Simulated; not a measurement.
# Sn2Rb4Au7, r2SCAN: a self-consistent calculation at fixed positions

Program: an electronic-structure code (development build), plane waves with its own PAW datasets. The cell is strained, with displaced atoms. It was generated, and needn't be a real material.

## Input

Lengths are in Å, energies in eV and positions fractional. Keys for the starting density, mixing and convergence are left out.

```yaml
crystal:
  lattice:
    - [6.850969, -0.01633, 0.014099]
    - [-3.439627, 5.908076, -0.002274]
    - [-3.410096, 1.982664, 9.718795]
  atoms:
    - { symbol: Sn, position: [0.432209, 0.550353, 0.341478] }
    - { symbol: Sn, position: [0.558227, 0.458392, 0.638389] }
    - { symbol: Rb, position: [0.805379, 0.1633, 0.426161] }
    - { symbol: Rb, position: [0.18246, 0.818109, 0.556831] }
    - { symbol: Au, position: [0.995901, 0.99404, 0.996469] }
    - { symbol: Au, position: [0.785708, 0.204476, 0.787541] }
    - { symbol: Au, position: [0.785554, 0.808933, 0.774709] }
    - { symbol: Au, position: [0.186932, 0.248785, 0.763495] }
    - { symbol: Au, position: [0.223603, 0.802358, 0.225884] }
    - { symbol: Au, position: [0.813438, 0.787267, 0.240132] }
    - { symbol: Au, position: [0.215807, 0.1793, 0.243249] }
    - { symbol: Rb, position: [0.669463, 0.307968, 0.060973] }
    - { symbol: Rb, position: [0.312901, 0.681888, 0.948416] }
kpoints:
  mp_grid: { grid: [3, 3, 2], shift: [0.0, 0.0, 0.5] }
magnetization:
  spin_polarized: false
scf:
  occupations: { method: fermi_dirac }
  lower_state_search: "off"
hamiltonian:
  pseudopotentials: { kind: paw }
  xc: r2scan
basis:
  ecutwfc: 500
```

## Result

- Free energy: -117338.5570 eV per cell, -9026.0428 eV per atom (its zero depends on the PAW datasets)
- Energy extrapolated to zero smearing: -117338.5024 eV per cell
- Valence electrons: 197
- k-points at the start of the run: 9
- Spin: not polarised

Electrons near each atom are the smooth valence density's integral over a sphere (radii in Å: Sn 1.40, Rb 1.40, Au 1.40). The spheres may overlap, only waves up to 11 Å⁻¹ are summed, and the values aren't ionic charges.

| Atom | Electrons |
|---|---|
| Sn 1 | 12.43 |
| Sn 2 | 12.28 |
| Rb 3 | 7.46 |
| Rb 4 | 7.46 |
| Au 5 | 17.94 |
| Au 6 | 17.92 |
| Au 7 | 17.90 |
| Au 8 | 17.87 |
| Au 9 | 17.96 |
| Au 10 | 17.90 |
| Au 11 | 17.95 |
| Rb 12 | 7.46 |
| Rb 13 | 7.46 |

Long-wave Fourier components of the smooth valence density, as its integral over the cell times exp(-iG·r), in electrons:

| h k l | d, Å | Re | Im |
|---|---|---|---|
| 0 0 1 | 9.724 | 16.0 | -2.34 |
| 1 -1 -1 | 5.815 | 23.2 | 0.89 |
| 1 0 0 | 5.800 | 20.3 | -0.60 |
| 0 1 0 | 5.781 | 22.1 | 1.29 |
| 1 -1 0 | 5.504 | 51.4 | 3.24 |
| 0 1 1 | 5.473 | 51.3 | -5.15 |
| 1 0 -1 | 5.471 | 52.8 | 0.53 |
| 0 0 2 | 4.862 | -63.2 | 6.88 |
| 1 0 1 | 4.603 | -8.81 | 4.67 |
| 1 -1 -2 | 4.598 | -1.02 | -5.13 |
| 0 1 -1 | 4.583 | -6.56 | 4.78 |
| 1 -1 1 | 4.167 | -11.5 | 1.26 |
| 0 1 2 | 4.152 | 1.92 | 4.23 |
| 1 0 -2 | 4.144 | 2.71 | -2.09 |

This state isn't known to be the ground state.
